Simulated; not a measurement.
# LaBAl2Ru2, PBE: a self-consistent calculation at fixed positions

Program: an electronic-structure code (development build), plane waves with its own PAW datasets. The cell is strained, with displaced atoms. It was generated, and needn't be a real material.

## Input

Lengths are in Å, energies in eV and positions fractional. Keys for the starting density, mixing and convergence are left out.

```yaml
crystal:
  lattice:
    - [4.125862, -0.07134, 0.045332]
    - [-0.07134, 4.159313, -0.125868]
    - [0.060952, -0.169238, 5.693464]
  atoms:
    - { symbol: La, position: [0.008208, 0.995071, 0.473157] }
    - { symbol: B, position: [0.996015, 0.011181, 0.008077] }
    - { symbol: Al, position: [0.489992, 0.536698, 0.257758] }
    - { symbol: Al, position: [0.514842, 0.506116, 0.744219] }
    - { symbol: Ru, position: [0.998841, 0.499909, 0.970649] }
    - { symbol: Ru, position: [0.506483, 0.024675, 0.998405] }
kpoints:
  mp_grid: { grid: [5, 4, 3], shift: [0.0, 0.0, 0.0] }
magnetization:
  spin_polarized: true
scf:
  occupations: { method: tetrahedron }
hamiltonian:
  pseudopotentials: { kind: paw }
  xc: pbe
basis:
  ecutwfc: 420
```

## Result

- Free energy: -19241.5471 eV per cell, -3206.9245 eV per atom (its zero depends on the PAW datasets)
- Valence electrons: 52
- k-points at the start of the run: 31
- Spin: collinear, with every site's spin moment under 0.01 μB

Electrons near each atom are the smooth valence density's integral over a sphere (radii in Å: La 1.40, B 1.15, Al 1.40, Ru 1.40). The spheres may overlap, only waves up to 11 Å⁻¹ are summed, and the values aren't ionic charges.

| Atom | Electrons |
|---|---|
| La 1 | 8.28 |
| B 2 | 3.24 |
| Al 3 | 2.40 |
| Al 4 | 2.55 |
| Ru 5 | 15.55 |
| Ru 6 | 15.57 |

Long-wave Fourier components of the smooth valence density, as its integral over the cell times exp(-iG·r), in electrons:

| h k l | d, Å | Re | Im |
|---|---|---|---|
| 0 0 1 | 5.685 | 21.7 | 1.20 |
| 0 1 0 | 4.152 | 5.50 | -1.46 |
| 1 0 0 | 4.123 | 5.59 | 0.35 |
| 0 1 -1 | 3.452 | -3.34 | 0.88 |
| 1 0 1 | 3.370 | -3.42 | 1.79 |
| 1 0 -1 | 3.306 | -2.96 | -0.19 |
| 0 1 1 | 3.262 | -2.69 | -4.63 |
| 1 -1 0 | 2.976 | -12.9 | -1.21 |
| 1 1 0 | 2.878 | -12.6 | 1.46 |
| 0 0 2 | 2.842 | 21.4 | 4.55 |
| 1 -1 1 | 2.701 | -19.2 | -2.95 |
| 1 1 -1 | 2.596 | -18.2 | 3.73 |
| 1 -1 -1 | 2.577 | -18.2 | 1.44 |
| 1 1 1 | 2.540 | -17.7 | -0.53 |

This state isn't known to be the ground state.
